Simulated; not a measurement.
# Au3Tl3Y3, PBE: a self-consistent calculation at fixed positions

Program: an electronic-structure code (development build), plane waves with its own PAW datasets. The cell is a known structure type with other elements put in, then strained and with its atoms displaced. It was generated, and needn't be a real material.

## Input

Lengths are in Å, energies in eV and positions fractional. Keys for the starting density, mixing and convergence are left out.

```yaml
crystal:
  lattice:
    - [3.916247, 6.740003, 0.053195]
    - [-3.806135, 6.67643, 0.016235]
    - [0.017894, 0.019406, 3.727557]
  atoms:
    - { symbol: Au, position: [0.004566, 0.998561, 0.52216] }
    - { symbol: Tl, position: [0.251194, 0.751628, 0.950475] }
    - { symbol: Tl, position: [0.757402, 0.99178, 0.974765] }
    - { symbol: Tl, position: [0.009482, 0.228972, 0.013601] }
    - { symbol: Au, position: [0.338595, 0.334504, 0.015607] }
    - { symbol: Au, position: [0.682833, 0.643441, 0.01816] }
    - { symbol: "Y", position: [0.591709, 0.416083, 0.484835] }
    - { symbol: "Y", position: [0.410502, 0.008459, 0.501696] }
    - { symbol: "Y", position: [0.986516, 0.58703, 0.524234] }
kpoints:
  mp_grid: { grid: [3, 3, 5], shift: [0.0, 0.5, 0.0] }
magnetization:
  spin_polarized: false
scf:
  occupations: { method: fermi_dirac }
  lower_state_search: "off"
hamiltonian:
  pseudopotentials: { kind: paw }
  xc: pbe
basis:
  ecutwfc: 420
```

## Result

- Free energy: -85329.7901 eV per cell, -9481.0878 eV per atom (its zero depends on the PAW datasets)
- Energy extrapolated to zero smearing: -85329.7526 eV per cell
- Valence electrons: 129
- k-points at the start of the run: 23
- Spin: not polarised

Electrons near each atom are the smooth valence density's integral over a sphere (radii in Å: Au 1.40, Tl 1.40, Y 1.40). The spheres may overlap, only waves up to 11 Å⁻¹ are summed, and the values aren't ionic charges.

| Atom | Electrons |
|---|---|
| Au 1 | 18.30 |
| Tl 2 | 11.57 |
| Tl 3 | 11.54 |
| Tl 4 | 11.61 |
| Au 5 | 17.97 |
| Au 6 | 18.03 |
| Y 7 | 8.93 |
| Y 8 | 8.88 |
| Y 9 | 8.91 |

Long-wave Fourier components of the smooth valence density, as its integral over the cell times exp(-iG·r), in electrons:

| h k l | d, Å | Re | Im |
|---|---|---|---|
| 1 0 0 | 6.740 | 6.39 | 0.79 |
| 1 1 0 | 6.707 | 6.19 | -1.36 |
| 0 1 0 | 6.645 | 4.00 | -0.85 |
| 2 1 0 | 3.897 | 24.9 | -7.29 |
| 1 -1 0 | 3.861 | 27.7 | -1.03 |
| 1 2 0 | 3.842 | 24.7 | 5.74 |
| 0 0 1 | 3.727 | 19.1 | 2.62 |
| 2 0 0 | 3.370 | 1.52 | 2.05 |
| 2 2 0 | 3.354 | 2.92 | -2.32 |
| 0 2 0 | 3.323 | 7.46 | -2.84 |
| 1 0 1 | 3.280 | -10.7 | 4.08 |
| 1 1 1 | 3.272 | -14.3 | 4.48 |
| 0 1 -1 | 3.255 | -10.2 | -4.94 |
| 0 1 1 | 3.247 | -17.6 | 3.39 |

This state isn't known to be the ground state.
